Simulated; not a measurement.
# NdNi3, r2SCAN: a self-consistent calculation at fixed positions

Program: an electronic-structure code (development build), plane waves with its own PAW datasets. The cell is a known structure type with other elements put in, at an estimated volume. It was generated, and needn't be a real material.

## Input

Lengths are in Å, energies in eV and positions fractional. Keys for the starting density, mixing and convergence are left out.

```yaml
crystal:
  lattice:
    - [3.874974, 0.0, 0.0]
    - [0.0, 3.874974, 0.0]
    - [0.0, 0.0, 3.874974]
  atoms:
    - { symbol: Nd, position: [0.0, 0.0, 0.0] }
    - { symbol: Ni, position: [0.0, 0.5, 0.5] }
    - { symbol: Ni, position: [0.5, 0.0, 0.5] }
    - { symbol: Ni, position: [0.5, 0.5, 0.0] }
kpoints:
  mp_grid: { grid: [5, 5, 5], shift: [0.0, 0.0, 0.0] }
magnetization:
  spin_polarized: false
scf:
  occupations: { method: fermi_dirac, width: 0.0224 }
  lower_state_search: standard
hamiltonian:
  pseudopotentials: { kind: paw }
  xc: r2scan
basis:
  ecutwfc: 500
```

## Result

- Free energy: -24878.7150 eV per cell, -6219.6788 eV per atom (its zero depends on the PAW datasets)
- Energy extrapolated to zero smearing: -24878.6946 eV per cell
- Valence electrons: 68
- k-points at the start of the run: 63 (the crystal's symmetry wasn't imposed)
- Spin: not polarised

Electrons near each atom are the smooth valence density's integral over a sphere (radii in Å: Nd 1.40, Ni 1.38). The spheres may overlap, only waves up to 11 Å⁻¹ are summed, and the values aren't ionic charges.

| Atom | Electrons |
|---|---|
| Nd 1 | 11.84 |
| Ni 2 | 17.70 |
| Ni 3 | 17.70 |
| Ni 4 | 17.70 |

Long-wave Fourier components of the smooth valence density, as the integral over the cell of the density times exp(-iG·r), in electrons:

| h k l | d, Å | Re | Im |
|---|---|---|---|
| 0 0 1 | 3.875 | -6.53 | 0.00 |
| 0 1 0 | 3.875 | -6.53 | 0.00 |
| 1 0 0 | 3.875 | -6.53 | 0.00 |
| 0 1 1 | 2.740 | -7.27 | 0.00 |
| 0 1 -1 | 2.740 | -7.27 | 0.00 |
| 1 0 1 | 2.740 | -7.27 | 0.00 |
| 1 0 -1 | 2.740 | -7.27 | 0.00 |
| 1 1 0 | 2.740 | -7.27 | 0.00 |
| 1 -1 0 | 2.740 | -7.27 | 0.00 |
| 1 1 1 | 2.237 | 38.3 | 0.00 |
| 1 1 -1 | 2.237 | 38.3 | 0.00 |
| 1 -1 1 | 2.237 | 38.3 | 0.00 |
| 1 -1 -1 | 2.237 | 38.3 | 0.00 |
| 0 0 2 | 1.938 | 33.4 | 0.00 |

This state isn't known to be the ground state. Spin polarisation was switched off, and a magnetic state may lie much lower.
